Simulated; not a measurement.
# Ni4Hf2, a composed functional: a self-consistent calculation at fixed positions

Program: an electronic-structure code (development build), plane waves with its own PAW datasets. The cell is strained, with displaced atoms. It was generated, and needn't be a real material.

## Input

Lengths are in Å, energies in eV and positions fractional. Keys for the starting density, mixing and convergence are left out.

```yaml
crystal:
  lattice:
    - [-0.034562, 3.442267, 3.46392]
    - [3.448528, -0.067802, 3.49716]
    - [3.413143, 3.440123, -0.032417]
  atoms:
    - { symbol: Ni, position: [0.618088, 0.628575, 0.623935] }
    - { symbol: Ni, position: [0.131971, 0.629504, 0.621512] }
    - { symbol: Ni, position: [0.615519, 0.637937, 0.123593] }
    - { symbol: Ni, position: [0.632401, 0.112718, 0.617643] }
    - { symbol: Hf, position: [5.2e-05, 0.995718, 0.000565] }
    - { symbol: Hf, position: [0.24704, 0.258265, 0.250416] }
kpoints:
  mp_grid: { grid: [5, 5, 5], shift: [0.0, 0.0, 0.0] }
magnetization:
  spin_polarized: false
scf:
  occupations: { method: fermi_dirac }
  lower_state_search: "off"
hamiltonian:
  pseudopotentials: { kind: paw }
  xc: { exchange: { b88: 0.11, rpw86: 0.89 }, correlation: lyp }
basis:
  ecutwfc: 420
```

## Result

- Free energy: -55017.6888 eV per cell, -9169.6148 eV per atom (its zero depends on the PAW datasets)
- Energy extrapolated to zero smearing: -55017.6134 eV per cell
- Valence electrons: 124
- k-points at the start of the run: 63
- Spin: not polarised

Electrons near each atom are the smooth valence density's integral over a sphere (radii in Å: Ni 1.38, Hf 1.40). The spheres may overlap, only waves up to 11 Å⁻¹ are summed, and the values aren't ionic charges.

| Atom | Electrons |
|---|---|
| Ni 1 | 18.03 |
| Ni 2 | 18.02 |
| Ni 3 | 18.01 |
| Ni 4 | 18.01 |
| Hf 5 | 23.97 |
| Hf 6 | 23.96 |

Long-wave Fourier components of the smooth valence density, as its integral over the cell times exp(-iG·r), in electrons:

| h k l | d, Å | Re | Im |
|---|---|---|---|
| 0 1 0 | 4.063 | -0.05 | 4.10 |
| 1 0 0 | 4.012 | -1.96 | 0.16 |
| 0 0 1 | 4.008 | -2.04 | 0.48 |
| 1 1 1 | 3.958 | -0.69 | -0.67 |
| 1 1 0 | 3.496 | 0.60 | 1.11 |
| 1 0 1 | 3.474 | 0.05 | -0.40 |
| 0 1 1 | 3.448 | -1.04 | 1.33 |
| 0 1 -1 | 2.488 | 30.1 | -0.51 |
| 1 -1 0 | 2.472 | 29.8 | 4.87 |
| 1 0 -1 | 2.455 | 29.7 | -0.14 |
| 1 2 1 | 2.455 | 29.7 | -4.60 |
| 2 1 1 | 2.442 | 29.7 | 1.29 |
| 1 1 2 | 2.423 | 29.3 | 0.50 |
| 1 2 0 | 2.119 | 28.7 | 29.8 |

This state isn't known to be the ground state.
